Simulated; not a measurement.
# Te2Co2Lu7, r2SCAN with spin-orbit coupling: a self-consistent calculation at fixed positions

Program: an electronic-structure code (development build), plane waves with its own PAW datasets. The cell is a known structure type with other elements put in, at an estimated volume. It was generated, and needn't be a real material.

## Input

Lengths are in Å, energies in eV and positions fractional. Keys for the starting density, mixing and convergence are left out.

```yaml
crystal:
  lattice:
    - [-1.917385, 7.578315, 4.7102]
    - [3.83477, 0.0, 0.0]
    - [1.917385, 7.578315, -4.7102]
  atoms:
    - { symbol: Te, position: [0.3389, 0.3389, 0.6611] }
    - { symbol: Co, position: [0.3048, 0.0684, 0.168] }
    - { symbol: Co, position: [0.832, 0.0684, 0.6952] }
    - { symbol: Te, position: [0.7335, 0.2335, 0.2665] }
    - { symbol: Lu, position: [0.0855, 0.7312, 0.6231] }
    - { symbol: Lu, position: [0.3769, 0.7312, 0.9145] }
    - { symbol: Lu, position: [0.0, 0.0, 0.0] }
    - { symbol: Lu, position: [0.716, 0.5823, 0.5514] }
    - { symbol: Lu, position: [0.4486, 0.5823, 0.284] }
    - { symbol: Lu, position: [0.6907, 0.376, 0.9387] }
    - { symbol: Lu, position: [0.0613, 0.376, 0.3093] }
kpoints:
  mp_grid: { grid: [3, 5, 3], shift: [0.0, 0.5, 0.0] }
magnetization:
  noncollinear: true
  spin_orbit: true
scf:
  occupations: { method: methfessel_paxton, width: 0.0654 }
hamiltonian:
  pseudopotentials: { kind: paw_fr }
  xc: r2scan
basis:
  ecutwfc: 500
```

## Result

- Free energy: -127265.8632 eV per cell, -11569.6239 eV per atom (its zero depends on the PAW datasets)
- Energy extrapolated to zero smearing: -127265.8628 eV per cell
- Valence electrons: 241
- k-points at the start of the run: 16
- Spin: spinor wavefunctions, with every site's spin moment under 0.01 μB

Electrons near each atom are the smooth valence density's integral over a sphere (radii in Å: Te 1.40, Co 1.39, Lu 1.40). The spheres may overlap, only waves up to 11 Å⁻¹ are summed, and the values aren't ionic charges.

| Atom | Electrons |
|---|---|
| Te 1 | 14.33 |
| Co 2 | 16.63 |
| Co 3 | 16.63 |
| Te 4 | 14.31 |
| Lu 5 | 22.80 |
| Lu 6 | 22.80 |
| Lu 7 | 22.73 |
| Lu 8 | 22.86 |
| Lu 9 | 22.86 |
| Lu 10 | 22.87 |
| Lu 11 | 22.87 |

Long-wave Fourier components of the smooth valence density, as its integral over the cell times exp(-iG·r), in electrons:

| h k l | d, Å | Re | Im |
|---|---|---|---|
| 0 0 1 | 8.001 | 6.06 | -1.08 |
| 1 0 0 | 8.001 | 6.06 | 1.08 |
| 1 0 1 | 7.578 | -28.8 | 0.00 |
| 1 0 -1 | 4.710 | 3.98 | -18.0 |
| 1 0 2 | 4.452 | 3.03 | 1.13 |
| 2 0 1 | 4.452 | 3.03 | -1.13 |
| 0 0 2 | 4.000 | -7.74 | -8.34 |
| 2 0 0 | 4.000 | -7.74 | 8.34 |
| 2 0 2 | 3.789 | -5.02 | 0.00 |
| 0 1 1 | 3.718 | 8.48 | 0.00 |
| 1 -1 0 | 3.718 | 8.48 | 0.00 |
| 0 1 0 | 3.552 | -24.6 | -1.80 |
| 1 -1 -1 | 3.552 | -24.6 | -1.80 |
| 1 1 1 | 3.216 | 11.9 | -1.38 |

A later search on this cell and these settings reached a lower state, so the state above isn't the ground state.
